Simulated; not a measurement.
# SSe3Cs2In2, r2SCAN: a self-consistent calculation at fixed positions

Program: an electronic-structure code (development build), plane waves with its own PAW datasets. The cell is a crystal's, with a point defect. It was generated, and needn't be a real material.

## Input

Lengths are in Å, energies in eV and positions fractional. Keys for the starting density, mixing and convergence are left out.

```yaml
crystal:
  lattice:
    - [4.151389, 0.041026, 0.066878]
    - [-2.040165, 3.584296, 0.121104]
    - [0.259828, 0.693303, 16.252866]
  atoms:
    - { symbol: S, position: [0.277006, 0.622903, 0.578939] }
    - { symbol: Se, position: [0.65851, 0.325623, 0.106956] }
    - { symbol: Se, position: [0.326629, 0.66822, 0.904752] }
    - { symbol: Se, position: [0.618294, 0.326807, 0.404384] }
    - { symbol: Cs, position: [0.300712, 0.685384, 0.242261] }
    - { symbol: Cs, position: [0.743896, 0.367903, 0.734638] }
    - { symbol: In, position: [0.999919, 0.882148, 0.997161] }
    - { symbol: In, position: [0.986419, 0.99886, 0.492391] }
kpoints:
  mp_grid: { grid: [5, 5, 2], shift: [0.5, 0.5, 0.5] }
magnetization:
  spin_polarized: false
scf:
  occupations: { method: gaussian, width: 0.2929 }
  lower_state_search: "off"
hamiltonian:
  pseudopotentials: { kind: paw }
  xc: r2scan
total_charge: -1
basis:
  ecutwfc: 500
```

## Result

- Free energy: -39934.3634 eV per cell, -4991.7954 eV per atom (its zero depends on the PAW datasets)
- Energy extrapolated to zero smearing: -39934.2713 eV per cell
- Valence electrons: 99
- k-points at the start of the run: 25
- Spin: not polarised

Electrons near each atom are the smooth valence density's integral over a sphere (radii in Å: S 1.32, Se 1.40, Cs 1.40, In 1.40). The spheres may overlap, only waves up to 11 Å⁻¹ are summed, and the values aren't ionic charges.

| Atom | Electrons |
|---|---|
| S 1 | 5.33 |
| Se 2 | 15.15 |
| Se 3 | 15.14 |
| Se 4 | 15.13 |
| Cs 5 | 6.76 |
| Cs 6 | 6.74 |
| In 7 | 11.44 |
| In 8 | 11.34 |

Long-wave Fourier components of the smooth valence density, as its integral over the cell times exp(-iG·r), in electrons:

| h k l | d, Å | Re | Im |
|---|---|---|---|
| 0 0 1 | 16.202 | 6.84 | -7.51 |
| 0 0 2 | 8.101 | 26.2 | 8.25 |
| 0 0 3 | 5.401 | -5.48 | -8.66 |
| 0 0 4 | 4.051 | -5.04 | 13.2 |
| 1 0 0 | 3.622 | -6.14 | 5.18 |
| 0 1 0 | 3.595 | -9.16 | -2.02 |
| 1 0 1 | 3.588 | 9.04 | 0.62 |
| 0 1 1 | 3.574 | -17.9 | 13.9 |
| 1 -1 0 | 3.566 | -8.79 | -14.4 |
| 1 -1 -1 | 3.494 | 6.75 | 0.64 |
| 1 0 -1 | 3.483 | -12.8 | -12.4 |
| 1 -1 1 | 3.472 | -22.4 | 2.03 |
| 0 1 -1 | 3.448 | 8.90 | 12.1 |
| 1 0 2 | 3.396 | 20.6 | -5.13 |

This state isn't known to be the ground state.
